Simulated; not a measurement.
# Nd2Cu2Ga6, PBE: a self-consistent calculation at fixed positions

Program: an electronic-structure code (development build), plane waves with its own PAW datasets. The cell is disordered. It was generated, and needn't be a real material.

## Input

Lengths are in Å, energies in eV and positions fractional. Keys for the starting density, mixing and convergence are left out.

```yaml
crystal:
  lattice:
    - [5.995172, -0.908695, -0.119583]
    - [-0.03403, 4.902406, 0.344563]
    - [0.145572, -0.182241, 6.404742]
  atoms:
    - { symbol: Nd, position: [0.739634, 0.549843, 0.792777] }
    - { symbol: Nd, position: [0.230068, 0.487954, 0.026368] }
    - { symbol: Cu, position: [0.060617, 0.640051, 0.434516] }
    - { symbol: Cu, position: [0.739802, 0.351286, 0.242363] }
    - { symbol: Ga, position: [0.017055, 0.130261, 0.457898] }
    - { symbol: Ga, position: [0.399638, 0.41145, 0.44736] }
    - { symbol: Ga, position: [0.358359, 0.945623, 0.617949] }
    - { symbol: Ga, position: [0.623102, 0.856, 0.351808] }
    - { symbol: Ga, position: [0.575285, 0.00596, 0.989218] }
    - { symbol: Ga, position: [0.949169, 0.902417, 0.12145] }
kpoints:
  mp_grid: { grid: [3, 4, 3], shift: [0.0, 0.5, 0.0] }
magnetization:
  spin_polarized: false
scf:
  occupations: { method: fermi_dirac }
  lower_state_search: "off"
hamiltonian:
  pseudopotentials: { kind: paw }
  xc: pbe
basis:
  ecutwfc: 420
```

## Result

- Free energy: -50608.0426 eV per cell, -5060.8043 eV per atom (its zero depends on the PAW datasets)
- Energy extrapolated to zero smearing: -50607.4351 eV per cell
- Valence electrons: 144
- k-points at the start of the run: 18
- Spin: not polarised

Electrons near each atom are the smooth valence density's integral over a sphere (radii in Å: Nd 1.40, Cu 1.40, Ga 1.40). The spheres may overlap, only waves up to 11 Å⁻¹ are summed, and the values aren't ionic charges.

| Atom | Electrons |
|---|---|
| Nd 1 | 11.61 |
| Nd 2 | 11.57 |
| Cu 3 | 18.83 |
| Cu 4 | 18.72 |
| Ga 5 | 12.36 |
| Ga 6 | 12.39 |
| Ga 7 | 12.17 |
| Ga 8 | 12.40 |
| Ga 9 | 12.31 |
| Ga 10 | 12.35 |

Long-wave Fourier components of the smooth valence density, as its integral over the cell times exp(-iG·r), in electrons:

| h k l | d, Å | Re | Im |
|---|---|---|---|
| 0 0 1 | 6.403 | -19.0 | -31.5 |
| 1 0 0 | 5.988 | 3.05 | 11.0 |
| 0 1 0 | 4.849 | -4.94 | 6.26 |
| 1 0 1 | 4.404 | 6.79 | 3.89 |
| 1 0 -1 | 4.344 | -22.6 | 27.8 |
| 1 -1 0 | 4.098 | -12.8 | -3.77 |
| 0 1 1 | 3.948 | -0.97 | 1.62 |
| 0 1 -1 | 3.788 | 11.4 | -7.55 |
| 1 1 0 | 3.507 | -1.20 | 9.91 |
| 1 -1 -1 | 3.495 | -6.92 | 3.69 |
| 1 -1 1 | 3.410 | 5.32 | 6.44 |
| 0 0 2 | 3.201 | 19.4 | 12.8 |
| 1 1 1 | 3.128 | 13.7 | -5.95 |
| 1 1 -1 | 3.026 | -17.2 | 20.8 |

This state isn't known to be the ground state.
